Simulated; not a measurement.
# Ce2Rh4, r2SCAN0: a self-consistent calculation at fixed positions

Program: an electronic-structure code (development build), plane waves with its own PAW datasets. The cell is a known structure type with other elements put in, at an estimated volume. It was generated, and needn't be a real material.

## Input

Lengths are in Å, energies in eV and positions fractional. Keys for the starting density, mixing and convergence are left out.

```yaml
crystal:
  lattice:
    - [0.0, 3.866976, 3.866976]
    - [3.866976, 0.0, 3.866976]
    - [3.866976, 3.866976, 0.0]
  atoms:
    - { symbol: Ce, position: [0.0, 0.0, 0.0], spin: 1.0 }
    - { symbol: Ce, position: [0.25, 0.25, 0.25], spin: 1.0 }
    - { symbol: Rh, position: [0.625, 0.625, 0.625], spin: 1.0 }
    - { symbol: Rh, position: [0.125, 0.625, 0.625], spin: 1.0 }
    - { symbol: Rh, position: [0.625, 0.625, 0.125], spin: 1.0 }
    - { symbol: Rh, position: [0.625, 0.125, 0.625], spin: 1.0 }
kpoints:
  mp_grid: { grid: [4, 4, 4], shift: [0, 0, 0] }
magnetization:
  spin_polarized: true
scf:
  occupations: { method: fermi_dirac }
hamiltonian:
  pseudopotentials: { kind: paw }
  xc: r2scan0
basis:
  ecutwfc: 500
```

## Result

- Free energy: -38836.7531 eV per cell, -6472.7922 eV per atom (its zero depends on the PAW datasets)
- Energy extrapolated to zero smearing: -38836.7368 eV per cell
- Valence electrons: 92
- k-points at the start of the run: 8
- Spin: collinear
- Total spin moment of the cell: about 1.9 μB

Electrons near each atom are the smooth valence density's integral over a sphere (radii in Å: Ce 1.40, Rh 1.40). The spheres may overlap, only waves up to 11 Å⁻¹ are summed, and the values aren't ionic charges. The spin moments are the program's own, from other spheres that don't overlap.

| Atom | Electrons | Spin moment, μB |
|---|---|---|
| Ce 1 | 9.34 | 1.02 |
| Ce 2 | 9.34 | 1.02 |
| Rh 3 | 16.34 | -0.05 |
| Rh 4 | 16.34 | -0.05 |
| Rh 5 | 16.34 | -0.05 |
| Rh 6 | 16.34 | -0.05 |

Long-wave Fourier components of the smooth valence density, as its integral over the cell times exp(-iG·r), in electrons:

| h k l | d, Å | Re | Im |
|---|---|---|---|
| 0 0 1 | 4.465 | -12.0 | 12.0 |
| 0 1 0 | 4.465 | -12.0 | 12.0 |
| 1 0 0 | 4.465 | -12.0 | 12.0 |
| 1 1 1 | 4.465 | -12.0 | -12.0 |
| 0 1 -1 | 2.734 | 7.54 | 0.00 |
| 1 0 -1 | 2.734 | 7.54 | 0.00 |
| 1 1 2 | 2.734 | 7.54 | 0.00 |
| 1 2 1 | 2.734 | 7.54 | 0.00 |
| 1 -1 0 | 2.734 | 7.54 | 0.00 |
| 2 1 1 | 2.734 | 7.54 | 0.00 |
| 0 1 2 | 2.332 | 14.4 | 14.4 |
| 0 2 1 | 2.332 | 14.4 | 14.4 |
| 1 0 2 | 2.332 | 14.4 | 14.4 |
| 1 1 -1 | 2.332 | 14.4 | -14.4 |

This state isn't known to be the ground state. A hybrid can settle in a wrong state on a partly filled d or f shell, so these values are doubtful.
